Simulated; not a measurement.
# I2H2, r2SCAN: a self-consistent calculation at fixed positions

Program: an electronic-structure code (development build), plane waves with its own PAW datasets. The cell is a crystal's, with a point defect. It was generated, and needn't be a real material.

## Input

Lengths are in Å, energies in eV and positions fractional. Keys for the starting density, mixing and convergence are left out.

```yaml
crystal:
  lattice:
    - [-3.6936, 0.076417, 2.359561]
    - [3.662864, -0.030578, 2.312049]
    - [-0.110199, 6.373846, 2.398609]
  atoms:
    - { symbol: I, position: [0.061936, 0.044678, 0.280906] }
    - { symbol: I, position: [0.375795, 0.388911, 0.741184] }
    - { symbol: H, position: [0.73612, 0.971789, 0.005024] }
    - { symbol: H, position: [0.981465, 0.775374, 0.011028] }
kpoints:
  mp_grid: { grid: [5, 5, 3], shift: [0.0, 0.5, 0.0] }
magnetization:
  spin_polarized: false
scf:
  occupations: { method: gaussian, width: 0.014 }
  lower_state_search: "off"
hamiltonian:
  pseudopotentials: { kind: paw }
  xc: r2scan
basis:
  ecutwfc: 500
```

## Result

- Free energy: -15083.6598 eV per cell, -3770.9149 eV per atom (its zero depends on the PAW datasets)
- Energy extrapolated to zero smearing: -15083.6597 eV per cell
- Valence electrons: 36
- k-points at the start of the run: 38
- Spin: not polarised

Electrons near each atom are the smooth valence density's integral over a sphere (radii in Å: I 1.40, H 0.66). The spheres may overlap, only waves up to 11 Å⁻¹ are summed, and the values aren't ionic charges.

| Atom | Electrons |
|---|---|
| I 1 | 14.93 |
| I 2 | 14.92 |
| H 3 | 0.41 |
| H 4 | 0.41 |

Long-wave Fourier components of the smooth valence density, as the integral over the cell of the density times exp(-iG·r), in electrons:

| h k l | d, Å | Re | Im |
|---|---|---|---|
| 0 0 1 | 6.348 | -2.02 | 0.19 |
| 1 0 1 | 3.820 | 2.94 | -17.4 |
| 1 0 0 | 3.751 | 3.13 | -12.1 |
| 0 1 1 | 3.747 | 3.52 | -18.5 |
| 0 1 0 | 3.745 | 3.08 | -10.2 |
| 1 -1 0 | 3.677 | 23.5 | -0.27 |
| 1 -1 1 | 3.223 | -4.37 | 0.41 |
| 0 0 2 | 3.174 | -19.2 | 2.72 |
| 1 -1 -1 | 3.142 | -0.29 | 0.04 |
| 1 0 2 | 2.941 | -0.41 | 15.1 |
| 0 1 2 | 2.877 | -0.31 | 13.5 |
| 0 1 -1 | 2.875 | -4.46 | 18.0 |
| 1 0 -1 | 2.848 | -4.12 | 17.2 |
| 1 -1 2 | 2.438 | -15.1 | 2.33 |

This state isn't known to be the ground state.
